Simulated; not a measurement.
# Cd8K4, LDA: a self-consistent calculation at fixed positions

Program: an electronic-structure code (development build), plane waves with its own PAW datasets. The cell is a known structure type with other elements put in, at an estimated volume. It was generated, and needn't be a real material.

## Input

Lengths are in Å, energies in eV and positions fractional. Keys for the starting density, mixing and convergence are left out.

```yaml
crystal:
  lattice:
    - [6.297884, 0.0, 0.0]
    - [-3.148942, 5.454128, 0.0]
    - [0.0, 0.0, 10.17496]
  atoms:
    - { symbol: Cd, position: [0.833, 0.666, 0.25] }
    - { symbol: Cd, position: [0.167, 0.833, 0.75] }
    - { symbol: Cd, position: [0.334, 0.167, 0.25] }
    - { symbol: Cd, position: [0.167, 0.334, 0.75] }
    - { symbol: Cd, position: [0.833, 0.167, 0.25] }
    - { symbol: Cd, position: [0.666, 0.833, 0.75] }
    - { symbol: K, position: [0.3333, 0.6667, 0.063] }
    - { symbol: K, position: [0.6666, 0.3333, 0.563] }
    - { symbol: K, position: [0.3333, 0.6667, 0.437] }
    - { symbol: K, position: [0.6667, 0.3334, 0.937] }
    - { symbol: Cd, position: [0.0, 0.0, 0.0] }
    - { symbol: Cd, position: [0.0, 0.0, 0.5] }
kpoints:
  mp_grid: { grid: [4, 4, 2], shift: [0.0, 0.0, 0.5] }
magnetization:
  spin_polarized: false
scf:
  occupations: { method: fermi_dirac }
  lower_state_search: "off"
hamiltonian:
  pseudopotentials: { kind: paw }
  xc: lda
basis:
  ecutwfc: 420
```

## Result

- Free energy: -70929.2239 eV per cell, -5910.7687 eV per atom (its zero depends on the PAW datasets)
- Energy extrapolated to zero smearing: -70929.1595 eV per cell
- Valence electrons: 196
- k-points at the start of the run: 10
- Spin: not polarised

Electrons near each atom are the smooth valence density's integral over a sphere (radii in Å: Cd 1.40, K 1.40). The spheres may overlap, only waves up to 11 Å⁻¹ are summed, and the values aren't ionic charges.

| Atom | Electrons |
|---|---|
| Cd 1 | 18.70 |
| Cd 2 | 18.70 |
| Cd 3 | 18.70 |
| Cd 4 | 18.70 |
| Cd 5 | 18.70 |
| Cd 6 | 18.70 |
| K 7 | 7.85 |
| K 8 | 7.85 |
| K 9 | 7.85 |
| K 10 | 7.85 |
| Cd 11 | 18.71 |
| Cd 12 | 18.71 |

Long-wave Fourier components of the smooth valence density, as its integral over the cell times exp(-iG·r), in electrons:

| h k l | d, Å | Re | Im |
|---|---|---|---|
| 0 1 0 | 5.454 | 37.9 | 0.00 |
| 1 0 0 | 5.454 | 37.9 | 0.00 |
| 1 -1 0 | 5.454 | 37.9 | 0.00 |
| 0 0 2 | 5.088 | -49.1 | 0.00 |
| 1 0 1 | 4.807 | 20.3 | 0.00 |
| 1 0 -1 | 4.807 | -20.3 | 0.00 |
| 0 1 1 | 4.807 | -20.3 | 0.00 |
| 0 1 -1 | 4.807 | 20.3 | 0.00 |
| 1 -1 1 | 4.807 | -20.3 | 0.00 |
| 1 -1 -1 | 4.807 | 20.3 | 0.00 |
| 0 1 2 | 3.720 | 7.17 | 0.00 |
| 0 1 -2 | 3.720 | 7.17 | 0.00 |
| 1 0 2 | 3.720 | 7.17 | 0.00 |
| 1 0 -2 | 3.720 | 7.17 | 0.00 |

This state isn't known to be the ground state.
